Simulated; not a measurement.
# CaSn3, PBE: a self-consistent calculation at fixed positions

Program: an electronic-structure code (development build), plane waves with its own PAW datasets. The cell matches entry 5910066 of the Crystallography Open Database, at 1.035 times its volume per atom.

## Input

Lengths are in Å, energies in eV and positions fractional. Keys for the starting density, mixing and convergence are left out.

```yaml
crystal:
  lattice:
    - [4.786929, 0.0, 0.0]
    - [0.0, 4.786929, 0.0]
    - [0.0, 0.0, 4.786929]
  atoms:
    - { symbol: Ca, position: [0.0, 0.0, 0.0] }
    - { symbol: Sn, position: [0.0, 0.5, 0.5] }
    - { symbol: Sn, position: [0.5, 0.0, 0.5] }
    - { symbol: Sn, position: [0.5, 0.5, 0.0] }
kpoints:
  mp_grid: { grid: [4, 4, 4], shift: [0.0, 0.0, 0.0] }
magnetization:
  spin_polarized: false
scf:
  occupations: { method: fermi_dirac }
  lower_state_search: "off"
hamiltonian:
  pseudopotentials: { kind: paw }
  xc: pbe
basis:
  ecutwfc: 420
```

## Result

- Free energy: -19890.9607 eV per cell, -4972.7402 eV per atom (its zero depends on the PAW datasets)
- Energy extrapolated to zero smearing: -19890.9110 eV per cell
- Valence electrons: 52
- k-points at the start of the run: 10
- Spin: not polarised

Electrons near each atom are the smooth valence density's integral over a sphere (radii in Å: Ca 1.40, Sn 1.40). The spheres may overlap, only waves up to 11 Å⁻¹ are summed, and the values aren't ionic charges.

| Atom | Electrons |
|---|---|
| Ca 1 | 8.46 |
| Sn 2 | 12.16 |
| Sn 3 | 12.16 |
| Sn 4 | 12.16 |

Long-wave Fourier components of the smooth valence density, as its integral over the cell times exp(-iG·r), in electrons:

| h k l | d, Å | Re | Im |
|---|---|---|---|
| 0 0 1 | 4.787 | -3.42 | 0.00 |
| 0 1 0 | 4.787 | -3.42 | 0.00 |
| 1 0 0 | 4.787 | -3.42 | 0.00 |
| 0 1 1 | 3.385 | -2.87 | 0.00 |
| 0 1 -1 | 3.385 | -2.87 | 0.00 |
| 1 0 1 | 3.385 | -2.87 | 0.00 |
| 1 0 -1 | 3.385 | -2.87 | 0.00 |
| 1 1 0 | 3.385 | -2.87 | 0.00 |
| 1 -1 0 | 3.385 | -2.87 | 0.00 |
| 1 1 1 | 2.764 | 27.8 | 0.00 |
| 1 1 -1 | 2.764 | 27.8 | 0.00 |
| 1 -1 1 | 2.764 | 27.8 | 0.00 |
| 1 -1 -1 | 2.764 | 27.8 | 0.00 |
| 0 0 2 | 2.393 | 24.0 | 0.00 |

This state isn't known to be the ground state.
